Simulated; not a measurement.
# S4Tl3Ta, PBE: a self-consistent calculation at fixed positions

Program: an electronic-structure code (development build), plane waves with its own PAW datasets. The cell is a crystal's, with a point defect. It was generated, and needn't be a real material.

## Input

Lengths are in Å, energies in eV and positions fractional. Keys for the starting density, mixing and convergence are left out.

```yaml
crystal:
  lattice:
    - [-4.039505, 3.886837, 3.817737]
    - [4.169919, -3.896819, 3.958133]
    - [3.852339, 3.709653, -3.827718]
  atoms:
    - { symbol: S, position: [0.368067, 0.363575, 0.407292] }
    - { symbol: S, position: [0.644282, 0.997612, 0.003444] }
    - { symbol: S, position: [0.985137, 0.972589, 0.622954] }
    - { symbol: Tl, position: [0.020642, 0.648731, 0.046644] }
    - { symbol: Tl, position: [0.970526, 0.503262, 0.471578] }
    - { symbol: Tl, position: [0.485822, 0.970413, 0.503694] }
    - { symbol: S, position: [0.493661, 0.483358, 0.988697] }
    - { symbol: Ta, position: [0.04918, 0.014506, 0.01416] }
kpoints:
  mp_grid: { grid: [4, 3, 4], shift: [0.0, 0.5, 0.5] }
magnetization:
  spin_polarized: false
scf:
  occupations: { method: fermi_dirac }
  lower_state_search: "off"
hamiltonian:
  pseudopotentials: { kind: paw }
  xc: pbe
basis:
  ecutwfc: 420
```

## Result

- Free energy: -47871.0990 eV per cell, -5983.8874 eV per atom (its zero depends on the PAW datasets)
- Energy extrapolated to zero smearing: -47871.0029 eV per cell
- Valence electrons: 76
- k-points at the start of the run: 24
- Spin: not polarised

Electrons near each atom are the smooth valence density's integral over a sphere (radii in Å: S 1.32, Tl 1.40, Ta 1.40). The spheres may overlap, only waves up to 11 Å⁻¹ are summed, and the values aren't ionic charges.

| Atom | Electrons |
|---|---|
| S 1 | 5.16 |
| S 2 | 5.06 |
| S 3 | 5.21 |
| Tl 4 | 11.35 |
| Tl 5 | 11.14 |
| Tl 6 | 11.17 |
| S 7 | 4.86 |
| Ta 8 | 11.05 |

Long-wave Fourier components of the smooth valence density, as the integral over the cell of the density times exp(-iG·r), in electrons:

| h k l | d, Å | Re | Im |
|---|---|---|---|
| 0 1 0 | 5.673 | 5.40 | 6.45 |
| 1 -1 0 | 5.647 | -6.48 | -7.89 |
| 1 0 -1 | 5.489 | 13.9 | 1.97 |
| 0 1 -1 | 5.434 | 3.63 | -0.58 |
| 1 0 0 | 5.426 | 13.6 | -2.94 |
| 0 0 1 | 5.383 | 1.51 | -4.58 |
| 1 -1 -1 | 4.006 | 17.3 | -7.13 |
| 1 1 -1 | 3.886 | 16.5 | 2.56 |
| 1 -1 1 | 3.795 | 12.7 | -0.64 |
| 1 -2 0 | 3.317 | 2.19 | 15.0 |
| 2 -1 -1 | 3.240 | -0.78 | -11.8 |
| 0 2 -1 | 3.238 | -3.93 | -14.1 |
| 1 -2 1 | 3.207 | 4.69 | 5.01 |
| 0 1 1 | 3.206 | 2.30 | 9.75 |

This state isn't known to be the ground state.
